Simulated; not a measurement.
# Rb2F2Br4S2, PBE: a self-consistent calculation at fixed positions

Program: an electronic-structure code (development build), plane waves with its own PAW datasets. The cell is a known structure type with other elements put in, at an estimated volume. It was generated, and needn't be a real material.

## Input

Lengths are in Å, energies in eV and positions fractional. Keys for the starting density, mixing and convergence are left out.

```yaml
crystal:
  lattice:
    - [8.162612, 0.0, 0.0]
    - [0.0, 6.677363, 0.0]
    - [-1.623395, 0.0, 5.263861]
  atoms:
    - { symbol: Rb, position: [0.2854, 0.25, 0.1543] }
    - { symbol: Rb, position: [0.7146, 0.75, 0.8457] }
    - { symbol: F, position: [0.877, 0.25, 0.766] }
    - { symbol: F, position: [0.123, 0.75, 0.234] }
    - { symbol: Br, position: [0.6976, 0.0422, 0.3319] }
    - { symbol: Br, position: [0.3024, 0.5422, 0.6681] }
    - { symbol: Br, position: [0.3024, 0.9578, 0.6681] }
    - { symbol: Br, position: [0.6976, 0.4578, 0.3319] }
    - { symbol: S, position: [0.8305, 0.25, 0.4221] }
    - { symbol: S, position: [0.1695, 0.75, 0.5779] }
kpoints:
  mp_grid: { grid: [3, 3, 4], shift: [0.5, 0.0, 0.5] }
magnetization:
  spin_polarized: false
scf:
  occupations: { method: fermi_dirac }
  lower_state_search: "off"
hamiltonian:
  pseudopotentials: { kind: paw }
  xc: pbe
basis:
  ecutwfc: 420
```

## Result

- Free energy: -21071.6270 eV per cell, -2107.1627 eV per atom (its zero depends on the PAW datasets)
- Energy extrapolated to zero smearing: -21071.5671 eV per cell
- Valence electrons: 72
- k-points at the start of the run: 12
- Spin: not polarised

Electrons near each atom are the smooth valence density's integral over a sphere (radii in Å: Rb 1.40, F 0.96, Br 1.40, S 1.32). The spheres may overlap, only waves up to 11 Å⁻¹ are summed, and the values aren't ionic charges.

| Atom | Electrons |
|---|---|
| Rb 1 | 7.47 |
| Rb 2 | 7.47 |
| F 3 | 6.73 |
| F 4 | 6.73 |
| Br 5 | 6.92 |
| Br 6 | 6.92 |
| Br 7 | 6.92 |
| Br 8 | 6.92 |
| S 9 | 7.19 |
| S 10 | 7.19 |

Long-wave Fourier components of the smooth valence density, as its integral over the cell times exp(-iG·r), in electrons:

| h k l | d, Å | Re | Im |
|---|---|---|---|
| 1 0 0 | 7.800 | 3.69 | 0.00 |
| 0 0 1 | 5.264 | -9.11 | 0.00 |
| 1 0 -1 | 5.118 | -1.99 | 0.00 |
| 1 1 0 | 5.072 | 9.24 | 0.00 |
| 1 -1 0 | 5.072 | -9.24 | 0.00 |
| 0 1 1 | 4.134 | -4.67 | 0.00 |
| 0 1 -1 | 4.134 | 4.67 | 0.00 |
| 1 1 -1 | 4.062 | -23.4 | 0.00 |
| 1 -1 -1 | 4.062 | 23.4 | 0.00 |
| 2 0 0 | 3.900 | -26.1 | 0.00 |
| 1 0 1 | 3.867 | -1.74 | 0.00 |
| 2 0 -1 | 3.698 | 17.4 | 0.00 |
| 2 1 0 | 3.368 | 18.9 | 0.00 |
| 2 -1 0 | 3.368 | -18.9 | 0.00 |

This state isn't known to be the ground state.
